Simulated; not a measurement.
# Cu4O2Cl4, revPBE: a self-consistent calculation at fixed positions

Program: an electronic-structure code (development build), plane waves with its own PAW datasets. The cell matches entry 2002180 of the Crystallography Open Database, at 0.960 times its volume per atom.

## Input

Lengths are in Å, energies in eV and positions fractional. Keys for the starting density, mixing and convergence are left out.

```yaml
crystal:
  lattice:
    - [0.0, 4.73696706, 3.68085475]
    - [4.78432193, 0.0, 3.68085475]
    - [4.78432193, 4.73696706, 0.0]
  atoms:
    - { symbol: Cu, position: [0.0, 0.0, 0.0] }
    - { symbol: Cu, position: [0.0, 0.0, 0.5] }
    - { symbol: Cu, position: [0.5, 0.0, 0.0] }
    - { symbol: Cu, position: [0.0, 0.5, 0.0] }
    - { symbol: O, position: [0.125, 0.125, 0.125] }
    - { symbol: O, position: [0.875, 0.875, 0.875] }
    - { symbol: Cl, position: [0.426, 0.824, 0.824] }
    - { symbol: Cl, position: [0.824, 0.426, 0.426] }
    - { symbol: Cl, position: [0.574, 0.176, 0.176] }
    - { symbol: Cl, position: [0.176, 0.574, 0.574] }
kpoints:
  mp_grid: { grid: [4, 4, 4], shift: [0.5, 0.0, 0.5] }
magnetization:
  spin_polarized: false
scf:
  occupations: { method: fermi_dirac }
  lower_state_search: "off"
hamiltonian:
  pseudopotentials: { kind: paw }
  xc: revpbe
basis:
  ecutwfc: 420
```

## Result

- Free energy: -31981.4290 eV per cell, -3198.1429 eV per atom (its zero depends on the PAW datasets)
- Energy extrapolated to zero smearing: -31981.3038 eV per cell
- Valence electrons: 116
- k-points at the start of the run: 15
- Spin: not polarised

Electrons near each atom are the smooth valence density's integral over a sphere (radii in Å: Cu 1.40, O 0.95, Cl 1.28). The spheres may overlap, only waves up to 11 Å⁻¹ are summed, and the values aren't ionic charges.

| Atom | Electrons |
|---|---|
| Cu 1 | 18.96 |
| Cu 2 | 18.96 |
| Cu 3 | 18.96 |
| Cu 4 | 18.96 |
| O 5 | 5.70 |
| O 6 | 5.70 |
| Cl 7 | 6.27 |
| Cl 8 | 6.27 |
| Cl 9 | 6.27 |
| Cl 10 | 6.27 |

Long-wave Fourier components of the smooth valence density, as the integral over the cell of the density times exp(-iG·r), in electrons:

| h k l | d, Å | Re | Im |
|---|---|---|---|
| 0 0 1 | 4.968 | 36.6 | 0.00 |
| 0 1 0 | 4.968 | 36.6 | 0.00 |
| 1 0 0 | 4.968 | 36.6 | 0.00 |
| 1 1 1 | 4.968 | -36.6 | 0.00 |
| 1 1 2 | 3.366 | 3.59 | 0.00 |
| 1 -1 0 | 3.366 | -3.59 | 0.00 |
| 1 0 -1 | 2.917 | -2.11 | 0.00 |
| 1 2 1 | 2.917 | 2.11 | 0.00 |
| 0 1 -1 | 2.906 | 22.0 | 0.00 |
| 2 1 1 | 2.906 | -22.0 | 0.00 |
| 0 1 2 | 2.796 | 14.8 | 0.00 |
| 0 2 1 | 2.796 | 14.8 | 0.00 |
| 1 2 2 | 2.796 | 14.8 | 0.00 |
| 1 -1 -1 | 2.796 | -14.8 | 0.00 |

This state isn't known to be the ground state.
